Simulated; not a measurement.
# Ce3Tl, PBE: a self-consistent calculation at fixed positions

Program: an electronic-structure code (development build), plane waves with its own PAW datasets. The cell matches entry 1524611 of the Crystallography Open Database, at 1.050 times its volume per atom.

## Input

Lengths are in Å, energies in eV and positions fractional. Keys for the starting density, mixing and convergence are left out.

```yaml
crystal:
  lattice:
    - [5.092506, 0.0, 0.0]
    - [0.0, 5.092506, 0.0]
    - [0.0, 0.0, 5.092506]
  atoms:
    - { symbol: Ce, position: [0.0, 0.5, 0.5] }
    - { symbol: Ce, position: [0.5, 0.0, 0.5] }
    - { symbol: Ce, position: [0.5, 0.5, 0.0] }
    - { symbol: Tl, position: [0.0, 0.0, 0.0] }
kpoints:
  mp_grid: { grid: [4, 4, 4], shift: [0.0, 0.0, 0.0] }
magnetization:
  spin_polarized: false
scf:
  occupations: { method: fermi_dirac }
  lower_state_search: "off"
hamiltonian:
  pseudopotentials: { kind: paw }
  xc: pbe
basis:
  ecutwfc: 420
```

## Result

- Free energy: -31171.2433 eV per cell, -7792.8108 eV per atom (its zero depends on the PAW datasets)
- Energy extrapolated to zero smearing: -31170.8856 eV per cell
- Valence electrons: 49
- k-points at the start of the run: 10
- Spin: not polarised

Electrons near each atom are the smooth valence density's integral over a sphere (radii in Å: Ce 1.40, Tl 1.40). The spheres may overlap, only waves up to 11 Å⁻¹ are summed, and the values aren't ionic charges.

| Atom | Electrons |
|---|---|
| Ce 1 | 9.35 |
| Ce 2 | 9.35 |
| Ce 3 | 9.35 |
| Tl 4 | 11.33 |

Long-wave Fourier components of the smooth valence density, as its integral over the cell times exp(-iG·r), in electrons:

| h k l | d, Å | Re | Im |
|---|---|---|---|
| 0 0 1 | 5.093 | 1.95 | 0.00 |
| 0 1 0 | 5.093 | 1.95 | 0.00 |
| 1 0 0 | 5.093 | 1.95 | 0.00 |
| 0 1 1 | 3.601 | 2.38 | 0.00 |
| 0 1 -1 | 3.601 | 2.38 | 0.00 |
| 1 0 1 | 3.601 | 2.38 | 0.00 |
| 1 0 -1 | 3.601 | 2.38 | 0.00 |
| 1 1 0 | 3.601 | 2.38 | 0.00 |
| 1 -1 0 | 3.601 | 2.38 | 0.00 |
| 1 1 1 | 2.940 | 19.8 | 0.00 |
| 1 1 -1 | 2.940 | 19.8 | 0.00 |
| 1 -1 1 | 2.940 | 19.8 | 0.00 |
| 1 -1 -1 | 2.940 | 19.8 | 0.00 |
| 0 0 2 | 2.546 | 15.5 | 0.00 |

This state isn't known to be the ground state.
